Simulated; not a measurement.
# Ce2Zn4, r2SCAN: a self-consistent calculation at fixed positions

Program: an electronic-structure code (development build), plane waves with its own PAW datasets. The cell is a known structure type with other elements put in, at an estimated volume. It was generated, and needn't be a real material.

## Input

Lengths are in Å, energies in eV and positions fractional. Keys for the starting density, mixing and convergence are left out.

```yaml
crystal:
  lattice:
    - [0.0, 4.073508, 4.073508]
    - [4.073508, 0.0, 4.073508]
    - [4.073508, 4.073508, 0.0]
  atoms:
    - { symbol: Ce, position: [0.0, 0.0, 0.0] }
    - { symbol: Ce, position: [0.25, 0.25, 0.25] }
    - { symbol: Zn, position: [0.625, 0.625, 0.625] }
    - { symbol: Zn, position: [0.125, 0.625, 0.625] }
    - { symbol: Zn, position: [0.625, 0.625, 0.125] }
    - { symbol: Zn, position: [0.625, 0.125, 0.625] }
kpoints:
  mp_grid: { grid: [4, 4, 4], shift: [0.0, 0.0, 0.0] }
magnetization:
  spin_polarized: false
scf:
  occupations: { method: fermi_dirac }
  lower_state_search: standard
hamiltonian:
  pseudopotentials: { kind: paw }
  xc: r2scan
basis:
  ecutwfc: 500
```

## Result

- Free energy: -26483.2831 eV per cell, -4413.8805 eV per atom (its zero depends on the PAW datasets)
- Energy extrapolated to zero smearing: -26483.0585 eV per cell
- Valence electrons: 72
- k-points at the start of the run: 8
- Spin: not polarised

Electrons near each atom are the smooth valence density's integral over a sphere (radii in Å: Ce 1.40, Zn 1.40). The spheres may overlap, only waves up to 11 Å⁻¹ are summed, and the values aren't ionic charges.

| Atom | Electrons |
|---|---|
| Ce 1 | 9.30 |
| Ce 2 | 9.30 |
| Zn 3 | 11.09 |
| Zn 4 | 11.09 |
| Zn 5 | 11.09 |
| Zn 6 | 11.09 |

Long-wave Fourier components of the smooth valence density, as the integral over the cell of the density times exp(-iG·r), in electrons:

| h k l | d, Å | Re | Im |
|---|---|---|---|
| 0 0 1 | 4.704 | -6.70 | 6.70 |
| 0 1 0 | 4.704 | -6.70 | 6.70 |
| 1 0 0 | 4.704 | -6.70 | 6.70 |
| 1 1 1 | 4.704 | -6.70 | -6.70 |
| 0 1 -1 | 2.880 | 8.24 | 0.00 |
| 1 0 -1 | 2.880 | 8.24 | 0.00 |
| 1 1 2 | 2.880 | 8.24 | 0.00 |
| 1 2 1 | 2.880 | 8.24 | 0.00 |
| 1 -1 0 | 2.880 | 8.24 | 0.00 |
| 2 1 1 | 2.880 | 8.24 | 0.00 |
| 0 1 2 | 2.456 | 13.6 | 13.6 |
| 0 2 1 | 2.456 | 13.6 | 13.6 |
| 1 0 2 | 2.456 | 13.6 | 13.6 |
| 1 1 -1 | 2.456 | 13.6 | -13.6 |

This state isn't known to be the ground state. Spin polarisation was switched off, and a magnetic state may lie much lower.
